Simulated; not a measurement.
# K2NaF6Mo, a composed functional: a self-consistent calculation at fixed positions

Program: an electronic-structure code (development build), plane waves with its own PAW datasets. The cell is a slab in vacuum. It was generated, and needn't be a real material.

## Input

Lengths are in Å, energies in eV and positions fractional. Keys for the starting density, mixing and convergence are left out.

```yaml
crystal:
  lattice:
    - [5.952993, 0.0, 0.0]
    - [3.171497, -5.319478, 0.0]
    - [0.0, 0.0, 15.161587]
  atoms:
    - { symbol: K, position: [0.295716, 0.278172, 0.05717] }
    - { symbol: K, position: [0.965319, 0.9945, 0.197286] }
    - { symbol: Na, position: [0.644474, 0.669314, 0.120921] }
    - { symbol: F, position: [0.844171, 0.259604, 0.039238] }
    - { symbol: F, position: [0.441196, 0.448832, 0.21554] }
    - { symbol: F, position: [0.396592, 0.009622, 0.207108] }
    - { symbol: F, position: [0.758675, 0.857672, 0.03133] }
    - { symbol: F, position: [0.315608, 0.755174, 0.040538] }
    - { symbol: F, position: [0.957511, 0.472012, 0.19095] }
    - { symbol: Mo, position: [0.296681, 0.308133, 0.28282] }
kpoints:
  mp_grid: { grid: [4, 4, 1], shift: [0.5, 0.0, 0.0] }
magnetization:
  spin_polarized: false
scf:
  occupations: { method: fermi_dirac }
  lower_state_search: "off"
hamiltonian:
  pseudopotentials: { kind: paw }
  xc: { exchange: rpbe, correlation: pbe }
basis:
  ecutwfc: 420
```

## Result

- Free energy: -14397.4379 eV per cell, -1439.7438 eV per atom (its zero depends on the PAW datasets)
- Energy extrapolated to zero smearing: -14397.1526 eV per cell
- Valence electrons: 83
- k-points at the start of the run: 8
- Spin: not polarised

Electrons near each atom are the smooth valence density's integral over a sphere (radii in Å: K 1.40, Na 1.40, F 0.96, Mo 1.40). The spheres may overlap, only waves up to 11 Å⁻¹ are summed, and the values aren't ionic charges.

| Atom | Electrons |
|---|---|
| K 1 | 7.82 |
| K 2 | 7.81 |
| Na 3 | 8.75 |
| F 4 | 6.55 |
| F 5 | 6.75 |
| F 6 | 6.71 |
| F 7 | 6.58 |
| F 8 | 6.57 |
| F 9 | 6.68 |
| Mo 10 | 12.80 |

Long-wave Fourier components of the smooth valence density, as the integral over the cell of the density times exp(-iG·r), in electrons:

| h k l | d, Å | Re | Im |
|---|---|---|---|
| 0 0 1 | 15.162 | 41.2 | -55.1 |
| 0 0 2 | 7.581 | -9.52 | -33.7 |
| 0 1 0 | 5.319 | -4.15 | -8.56 |
| 1 1 0 | 5.275 | -11.5 | -0.34 |
| 1 0 0 | 5.113 | -6.63 | -7.93 |
| 0 0 3 | 5.054 | -0.77 | 0.49 |
| 0 1 1 | 5.019 | -8.59 | 10.1 |
| 0 1 -1 | 5.019 | 11.0 | -0.49 |
| 1 1 1 | 4.982 | 0.95 | 4.02 |
| 1 1 -1 | 4.982 | -1.76 | -17.0 |
| 1 0 1 | 4.845 | -11.5 | 11.2 |
| 1 0 -1 | 4.845 | 8.62 | 0.51 |
| 0 1 2 | 4.354 | 11.7 | 12.4 |
| 0 1 -2 | 4.354 | -1.11 | 10.6 |

This state isn't known to be the ground state.
